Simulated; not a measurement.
# KZnF6RbV, r2SCAN: a self-consistent calculation at fixed positions

Program: an electronic-structure code (development build), plane waves with its own PAW datasets. The cell is a stack of two films. It was generated, and needn't be a real material.

## Input

Lengths are in Å, energies in eV and positions fractional. Keys for the starting density, mixing and convergence are left out.

```yaml
crystal:
  lattice:
    - [4.194322, -0.047161, -0.032425]
    - [-0.047161, 4.146094, -0.008966]
    - [-0.073181, -0.020236, 9.318115]
  atoms:
    - { symbol: K, position: [0.585483, 0.028793, 0.324092] }
    - { symbol: Zn, position: [0.115587, 0.55413, 0.102101] }
    - { symbol: F, position: [0.046665, 0.55557, 0.315583] }
    - { symbol: F, position: [0.546279, 0.558138, 0.086241] }
    - { symbol: F, position: [0.06328, 0.094467, 0.089536] }
    - { symbol: Rb, position: [0.840618, 0.091701, 0.813529] }
    - { symbol: F, position: [0.338776, 0.525559, 0.813931] }
    - { symbol: F, position: [0.842461, 0.518548, 0.569498] }
    - { symbol: F, position: [0.267257, 0.094119, 0.616909] }
    - { symbol: V, position: [0.274459, 0.501276, 0.591662] }
kpoints:
  mp_grid: { grid: [4, 4, 2], shift: [0.0, 0.5, 0.5] }
magnetization:
  spin_polarized: true
scf:
  occupations: { method: fermi_dirac }
hamiltonian:
  pseudopotentials: { kind: paw }
  xc: r2scan
basis:
  ecutwfc: 500
```

## Result

- Free energy: -15930.3403 eV per cell, -1593.0340 eV per atom (its zero depends on the PAW datasets)
- Energy extrapolated to zero smearing: -15930.3260 eV per cell
- Valence electrons: 85
- k-points at the start of the run: 16
- Spin: collinear
- Total spin moment of the cell: about 3.0 μB

Electrons near each atom are the smooth valence density's integral over a sphere (radii in Å: K 1.40, Zn 1.40, F 0.96, Rb 1.40, V 1.40). The spheres may overlap, only waves up to 11 Å⁻¹ are summed, and the values aren't ionic charges. The spin moments are the program's own, from other spheres that don't overlap.

| Atom | Electrons | Spin moment, μB |
|---|---|---|
| K 1 | 7.80 | 0.01 |
| Zn 2 | 11.60 | 0.00 |
| F 3 | 6.71 | 0.00 |
| F 4 | 6.74 | 0.00 |
| F 5 | 6.73 | 0.00 |
| Rb 6 | 7.49 | 0.00 |
| F 7 | 6.72 | 0.01 |
| F 8 | 6.79 | 0.03 |
| F 9 | 6.86 | 0.05 |
| V 10 | 13.04 | 1.79 |

Long-wave Fourier components of the smooth valence density, as its integral over the cell times exp(-iG·r), in electrons:

| h k l | d, Å | Re | Im |
|---|---|---|---|
| 0 0 1 | 9.317 | -1.32 | 0.27 |
| 0 0 2 | 4.659 | 0.30 | -22.6 |
| 1 0 0 | 4.193 | 8.47 | -16.9 |
| 0 1 0 | 4.145 | -21.7 | -1.89 |
| 1 0 -1 | 3.846 | -1.03 | 6.42 |
| 1 0 1 | 3.801 | 8.53 | -3.65 |
| 0 1 -1 | 3.794 | -4.63 | 2.46 |
| 0 1 1 | 3.781 | 7.05 | 1.79 |
| 1 0 -2 | 3.141 | 18.1 | 4.22 |
| 0 0 3 | 3.106 | 0.39 | -1.64 |
| 0 1 -2 | 3.104 | -6.85 | -13.6 |
| 1 0 2 | 3.093 | -13.5 | -9.11 |
| 0 1 2 | 3.090 | -7.93 | 15.1 |
| 1 -1 0 | 2.982 | -3.59 | 13.8 |

This state isn't known to be the ground state.
